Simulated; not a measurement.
# GdS2Tl, PBE: a self-consistent calculation at fixed positions

Program: an electronic-structure code (development build), plane waves with its own PAW datasets. The cell is a known structure type with other elements put in, then strained and with its atoms displaced. It was generated, and needn't be a real material.

## Input

Lengths are in Å, energies in eV and positions fractional. Keys for the starting density, mixing and convergence are left out.

```yaml
crystal:
  lattice:
    - [2.074165, 3.592594, -9.0e-06]
    - [-2.074193, 3.59261, 0.000138]
    - [-2.074462, 1.197679, 7.846801]
  atoms:
    - { symbol: Gd, position: [0.039463, 0.979258, 0.010396] }
    - { symbol: S, position: [0.295974, 0.436087, 0.81242] }
    - { symbol: S, position: [0.726373, 0.517963, 0.21105] }
    - { symbol: Tl, position: [0.496915, 0.008009, 0.492249] }
kpoints:
  mp_grid: { grid: [5, 5, 3], shift: [0.0, 0.0, 0.0] }
magnetization:
  spin_polarized: false
scf:
  occupations: { method: fermi_dirac }
  lower_state_search: "off"
hamiltonian:
  pseudopotentials: { kind: paw }
  xc: pbe
basis:
  ecutwfc: 420
```

## Result

- Free energy: -22578.9121 eV per cell, -5644.7280 eV per atom (its zero depends on the PAW datasets)
- Energy extrapolated to zero smearing: -22578.4915 eV per cell
- Valence electrons: 43
- k-points at the start of the run: 38
- Spin: not polarised

Electrons near each atom are the smooth valence density's integral over a sphere (radii in Å: Gd 1.40, S 1.32, Tl 1.40). The spheres may overlap, only waves up to 11 Å⁻¹ are summed, and the values aren't ionic charges.

| Atom | Electrons |
|---|---|
| Gd 1 | 15.74 |
| S 2 | 5.25 |
| S 3 | 5.27 |
| Tl 4 | 11.12 |

Long-wave Fourier components of the smooth valence density, as its integral over the cell times exp(-iG·r), in electrons:

| h k l | d, Å | Re | Im |
|---|---|---|---|
| 0 0 1 | 7.847 | 8.01 | -1.85 |
| 0 0 2 | 3.923 | 15.1 | 0.10 |
| 0 1 1 | 3.551 | 3.33 | 0.75 |
| 1 1 0 | 3.551 | 3.44 | -1.18 |
| 1 0 0 | 3.551 | 1.91 | -2.97 |
| 1 1 1 | 3.436 | 13.0 | -1.99 |
| 1 0 -1 | 3.436 | 12.8 | -2.38 |
| 0 1 0 | 3.436 | 13.1 | 0.21 |
| 0 1 2 | 3.067 | 22.9 | 0.30 |
| 1 1 -1 | 3.066 | 22.9 | -0.33 |
| 1 0 1 | 3.066 | 21.9 | -3.50 |
| 1 1 2 | 2.856 | 0.47 | -2.72 |
| 1 0 -2 | 2.856 | 1.47 | -0.85 |
| 0 1 -1 | 2.856 | 0.75 | 2.01 |

This state isn't known to be the ground state.
